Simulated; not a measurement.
# ZrMo, a composed functional: a self-consistent calculation at fixed positions

Program: an electronic-structure code (development build), plane waves with its own PAW datasets. The system is an isolated atom, molecule or cluster in a periodic box.

## Input

Lengths are in Å, energies in eV and positions fractional. Keys for the starting density, mixing and convergence are left out.

```yaml
crystal:
  lattice:
    - [12.82828, 0.0, 0.0]
    - [0.0, 10.974499, 0.0]
    - [0.0, 0.0, 10.912014]
  atoms:
    - { symbol: Zr, position: [0.665515357, 0.59040021, 0.587276156], spin: 2.0 }
    - { symbol: Mo, position: [0.334484643, 0.40959979, 0.412723844], spin: -6.0 }
kpoints:
  mp_grid: { grid: [1, 1, 1], shift: [0.0, 0.0, 0.0] }
magnetization:
  spin_polarized: true
scf:
  occupations: { method: fermi_dirac }
hamiltonian:
  pseudopotentials: { kind: paw }
  xc:
    exchange: { pbe: { weight: 1.0, kappa: 0.642, mu: 0.1541 } }
    correlation: pbe
basis:
  ecutwfc: 420
```

## Result

- Free energy: -9035.9036 eV per cell, -4517.9518 eV per atom (its zero depends on the PAW datasets)
- Energy extrapolated to zero smearing: -9035.8249 eV per cell
- Valence electrons: 26
- k-points at the start of the run: 1
- Spin: collinear
- Total spin moment of the cell: about -2.0 μB

Electrons near each atom are the smooth valence density's integral over a sphere (radii in Å: Zr 1.40, Mo 1.40). The spheres may overlap, only waves up to 11 Å⁻¹ are summed, and the values aren't ionic charges. The spin moments are the program's own, from other spheres that don't overlap.

| Atom | Electrons | Spin moment, μB |
|---|---|---|
| Zr 1 | 9.96 | 3.38 |
| Mo 2 | 12.22 | -5.56 |

Long-wave Fourier components of the smooth valence density, as its integral over the cell times exp(-iG·r), in electrons:

| h k l | d, Å | Re | Im |
|---|---|---|---|
| 1 0 0 | 12.828 | -12.6 | -1.80 |
| 0 1 0 | 10.975 | -20.6 | -1.13 |
| 0 0 1 | 10.912 | -20.9 | -1.10 |
| 1 1 0 | 8.339 | -0.81 | 2.11 |
| 1 -1 0 | 8.339 | 20.9 | 0.96 |
| 1 0 1 | 8.312 | -0.35 | 2.11 |
| 1 0 -1 | 8.312 | 20.7 | 1.00 |
| 0 1 1 | 7.738 | 10.2 | 1.91 |
| 0 1 -1 | 7.738 | 23.1 | 0.04 |
| 1 1 1 | 6.626 | 12.2 | -1.76 |
| 1 1 -1 | 6.626 | -10.9 | -1.86 |
| 1 -1 1 | 6.626 | -11.6 | -1.82 |
| 1 -1 -1 | 6.626 | -22.1 | 0.16 |
| 2 0 0 | 6.414 | -10.6 | 1.83 |

This state isn't known to be the ground state.
